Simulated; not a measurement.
# S8CuFeCr4, a composed functional: a self-consistent calculation at fixed positions

Program: an electronic-structure code (development build), plane waves with its own PAW datasets. The cell is strained, with displaced atoms. It was generated, and needn't be a real material.

## Input

Lengths are in Å, energies in eV and positions fractional. Keys for the starting density, mixing and convergence are left out.

```yaml
crystal:
  lattice:
    - [-0.273836, 4.963941, 4.983175]
    - [4.598105, -0.135611, 4.844951]
    - [4.643212, 4.870823, -0.180718]
  atoms:
    - { symbol: S, position: [0.584582, 0.605506, 0.640927] }
    - { symbol: S, position: [0.202364, 0.604529, 0.576742] }
    - { symbol: S, position: [0.59668, 0.595315, 0.198866] }
    - { symbol: S, position: [0.643377, 0.149792, 0.618036] }
    - { symbol: S, position: [0.164021, 0.123035, 0.13495] }
    - { symbol: S, position: [0.639378, 0.0796, 0.142001] }
    - { symbol: S, position: [0.151411, 0.136931, 0.598356] }
    - { symbol: S, position: [0.139126, 0.602039, 0.160335] }
    - { symbol: Cu, position: [0.757939, 0.73065, 0.75375] }
    - { symbol: Fe, position: [0.004391, 0.018104, 0.990592] }
    - { symbol: Cr, position: [0.37928, 0.320651, 0.361694] }
    - { symbol: Cr, position: [0.85023, 0.375702, 0.411285] }
    - { symbol: Cr, position: [0.37433, 0.397303, 0.863917] }
    - { symbol: Cr, position: [0.379727, 0.871555, 0.372282] }
kpoints:
  mp_grid: { grid: [3, 3, 3], shift: [0.5, 0.5, 0.5] }
magnetization:
  spin_polarized: false
scf:
  occupations: { method: gaussian, width: 0.1044 }
  lower_state_search: "off"
hamiltonian:
  pseudopotentials: { kind: paw }
  xc: { exchange: r2scan, correlation: pbesol }
basis:
  ecutwfc: 500
```

## Result

- Free energy: -31943.0022 eV per cell, -2281.6430 eV per atom (its zero depends on the PAW datasets)
- Energy extrapolated to zero smearing: -31942.9512 eV per cell
- Valence electrons: 139
- k-points at the start of the run: 14
- Spin: not polarised

Electrons near each atom are the smooth valence density's integral over a sphere (radii in Å: S 1.32, Cu 1.40, Fe 1.40, Cr 1.40). The spheres may overlap, only waves up to 11 Å⁻¹ are summed, and the values aren't ionic charges.

| Atom | Electrons |
|---|---|
| S 1 | 5.75 |
| S 2 | 5.54 |
| S 3 | 5.56 |
| S 4 | 5.53 |
| S 5 | 5.52 |
| S 6 | 5.58 |
| S 7 | 5.70 |
| S 8 | 5.47 |
| Cu 9 | 18.38 |
| Fe 10 | 15.80 |
| Cr 11 | 13.90 |
| Cr 12 | 13.64 |
| Cr 13 | 13.68 |
| Cr 14 | 14.00 |

Long-wave Fourier components of the smooth valence density, as its integral over the cell times exp(-iG·r), in electrons:

| h k l | d, Å | Re | Im |
|---|---|---|---|
| 1 0 0 | 5.870 | -8.52 | -2.36 |
| 0 0 1 | 5.717 | -8.51 | -1.12 |
| 0 1 0 | 5.647 | -4.88 | -4.15 |
| 1 1 1 | 5.440 | -0.89 | 6.36 |
| 1 1 0 | 4.996 | -0.77 | -3.42 |
| 1 0 1 | 4.981 | -2.97 | 1.87 |
| 0 1 1 | 4.746 | -1.52 | -3.47 |
| 1 0 -1 | 3.560 | 30.1 | -4.43 |
| 0 1 -1 | 3.547 | 27.8 | 7.15 |
| 1 -1 0 | 3.520 | 27.7 | -1.93 |
| 2 1 1 | 3.508 | 29.4 | -7.53 |
| 1 1 2 | 3.357 | 28.3 | -6.48 |
| 1 2 1 | 3.333 | 29.4 | -7.68 |
| 2 1 0 | 3.060 | 24.2 | -23.9 |

This state isn't known to be the ground state.
